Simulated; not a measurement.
# Nd4P4Au4, PBE: a self-consistent calculation at fixed positions

Program: an electronic-structure code (development build), plane waves with its own PAW datasets. The cell is a known structure type with other elements put in, then strained and with its atoms displaced. It was generated, and needn't be a real material.

## Input

Lengths are in Å, energies in eV and positions fractional. Keys for the starting density, mixing and convergence are left out.

```yaml
crystal:
  lattice:
    - [2.124236, 3.798617, 0.104807]
    - [-4.217288, -0.018009, -0.003235]
    - [0.01164, 0.428674, 15.336772]
  atoms:
    - { symbol: Nd, position: [0.995876, 0.010147, 0.000993] }
    - { symbol: Nd, position: [0.017076, 0.012938, 0.49574] }
    - { symbol: P, position: [0.659474, 0.319341, 0.109443] }
    - { symbol: P, position: [0.332536, 0.659271, 0.607599] }
    - { symbol: P, position: [0.671976, 0.336404, 0.390605] }
    - { symbol: P, position: [0.326147, 0.665413, 0.894874] }
    - { symbol: Au, position: [0.668146, 0.334779, 0.658583] }
    - { symbol: Au, position: [0.320766, 0.66832, 0.158047] }
    - { symbol: Au, position: [0.659106, 0.338732, 0.838484] }
    - { symbol: Au, position: [0.333069, 0.640699, 0.334952] }
    - { symbol: Nd, position: [0.996021, 0.989076, 0.250321] }
    - { symbol: Nd, position: [0.013627, 0.011127, 0.75191] }
kpoints:
  mp_grid: { grid: [5, 5, 2], shift: [0.5, 0.0, 0.0] }
magnetization:
  spin_polarized: false
scf:
  occupations: { method: fermi_dirac }
  lower_state_search: "off"
hamiltonian:
  pseudopotentials: { kind: paw }
  xc: pbe
basis:
  ecutwfc: 420
```

## Result

- Free energy: -84947.6755 eV per cell, -7078.9730 eV per atom (its zero depends on the PAW datasets)
- Energy extrapolated to zero smearing: -84946.5062 eV per cell
- Valence electrons: 152
- k-points at the start of the run: 26
- Spin: not polarised

Electrons near each atom are the smooth valence density's integral over a sphere (radii in Å: Nd 1.40, P 1.39, Au 1.40). The spheres may overlap, only waves up to 11 Å⁻¹ are summed, and the values aren't ionic charges.

| Atom | Electrons |
|---|---|
| Nd 1 | 11.54 |
| Nd 2 | 11.52 |
| P 3 | 4.60 |
| P 4 | 4.55 |
| P 5 | 4.58 |
| P 6 | 4.57 |
| Au 7 | 18.07 |
| Au 8 | 18.12 |
| Au 9 | 18.10 |
| Au 10 | 18.13 |
| Nd 11 | 11.77 |
| Nd 12 | 11.73 |

Long-wave Fourier components of the smooth valence density, as its integral over the cell times exp(-iG·r), in electrons:

| h k l | d, Å | Re | Im |
|---|---|---|---|
| 0 0 1 | 15.319 | 0.59 | -0.77 |
| 0 0 2 | 7.660 | -26.9 | -0.14 |
| 0 0 3 | 5.106 | -0.03 | 0.06 |
| 0 0 4 | 3.830 | -10.1 | -1.77 |
| 1 0 0 | 3.785 | 0.98 | -2.08 |
| 1 0 1 | 3.723 | -33.8 | -1.49 |
| 1 -1 0 | 3.697 | 2.03 | -0.12 |
| 0 1 0 | 3.671 | -2.07 | -2.27 |
| 1 0 -1 | 3.628 | 33.6 | 1.12 |
| 1 -1 1 | 3.617 | 33.3 | 0.34 |
| 0 1 1 | 3.591 | 34.8 | 2.16 |
| 1 -1 -1 | 3.571 | -35.8 | 0.53 |
| 0 1 -1 | 3.549 | -32.7 | 0.79 |
| 1 0 2 | 3.470 | 9.77 | 0.10 |

This state isn't known to be the ground state.
